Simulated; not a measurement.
# Mo10Si2B4, r2SCAN: a self-consistent calculation at fixed positions

Program: an electronic-structure code (development build), plane waves with its own PAW datasets. The cell is a crystal's, with a point defect. It was generated, and needn't be a real material.

## Input

Lengths are in Å, energies in eV and positions fractional. Keys for the starting density, mixing and convergence are left out.

```yaml
crystal:
  lattice:
    - [-0.0744, 5.92339, -0.103315]
    - [5.960274, -0.0744, 0.05927]
    - [2.888566, 3.019271, -5.640088]
  atoms:
    - { symbol: Mo, position: [0.240948, 0.274567, 0.475965] }
    - { symbol: Si, position: [0.736692, 0.810614, 0.482259] }
    - { symbol: Mo, position: [0.823648, 0.292934, 0.744115] }
    - { symbol: Mo, position: [0.268755, 0.525469, 0.724648] }
    - { symbol: Mo, position: [0.443721, 0.985327, 0.72941] }
    - { symbol: Mo, position: [0.98864, 0.832144, 0.722797] }
    - { symbol: Si, position: [0.748875, 0.5443, 0.281678] }
    - { symbol: Mo, position: [0.204035, 0.720853, 0.233971] }
    - { symbol: Mo, position: [0.991118, 0.154483, 0.312735] }
    - { symbol: Mo, position: [0.491038, 0.044988, 0.287788] }
    - { symbol: Mo, position: [0.996354, 0.973517, 0.982814] }
    - { symbol: Mo, position: [0.432712, 0.522657, 0.999086] }
    - { symbol: B, position: [0.863899, 0.397736, 0.029886] }
    - { symbol: B, position: [0.366069, 0.096657, 0.013719] }
    - { symbol: B, position: [0.124916, 0.623946, 0.981686] }
    - { symbol: B, position: [0.688861, 0.902684, 0.958639] }
kpoints:
  mp_grid: { grid: [4, 4, 3], shift: [0.5, 0.0, 0.5] }
magnetization:
  spin_polarized: false
scf:
  occupations: { method: gaussian, width: 0.135 }
  lower_state_search: "off"
hamiltonian:
  pseudopotentials: { kind: paw }
  xc: r2scan
basis:
  ecutwfc: 500
```

## Result

- Free energy: -51572.2217 eV per cell, -3223.2639 eV per atom (its zero depends on the PAW datasets)
- Energy extrapolated to zero smearing: -51572.1776 eV per cell
- Valence electrons: 160
- k-points at the start of the run: 24
- Spin: not polarised

Electrons near each atom are the smooth valence density's integral over a sphere (radii in Å: Mo 1.40, Si 1.40, B 1.15). The spheres may overlap, only waves up to 11 Å⁻¹ are summed, and the values aren't ionic charges.

| Atom | Electrons |
|---|---|
| Mo 1 | 13.58 |
| Si 2 | 4.52 |
| Mo 3 | 13.05 |
| Mo 4 | 13.23 |
| Mo 5 | 13.23 |
| Mo 6 | 13.54 |
| Si 7 | 3.73 |
| Mo 8 | 13.32 |
| Mo 9 | 13.31 |
| Mo 10 | 13.04 |
| Mo 11 | 13.80 |
| Mo 12 | 13.40 |
| B 13 | 3.07 |
| B 14 | 3.21 |
| B 15 | 3.93 |
| B 16 | 3.48 |

Long-wave Fourier components of the smooth valence density, as its integral over the cell times exp(-iG·r), in electrons:

| h k l | d, Å | Re | Im |
|---|---|---|---|
| 0 0 1 | 5.615 | 6.05 | 9.28 |
| 1 0 1 | 5.311 | -6.44 | 7.31 |
| 0 1 0 | 5.305 | 15.1 | -3.80 |
| 0 1 1 | 5.222 | -8.46 | 8.46 |
| 1 0 0 | 5.165 | 9.82 | -25.0 |
| 1 -1 0 | 4.252 | -1.70 | 10.1 |
| 1 1 1 | 4.149 | 17.5 | 8.53 |
| 1 -1 1 | 3.453 | 3.60 | -2.20 |
| 1 1 2 | 3.354 | 2.93 | -3.16 |
| 1 -1 -1 | 3.329 | 2.16 | -0.64 |
| 1 1 0 | 3.320 | 12.6 | 10.1 |
| 1 0 2 | 3.213 | -5.35 | 2.16 |
| 0 1 -1 | 3.197 | 0.02 | 18.5 |
| 0 1 2 | 3.143 | 0.12 | 1.82 |

This state isn't known to be the ground state.
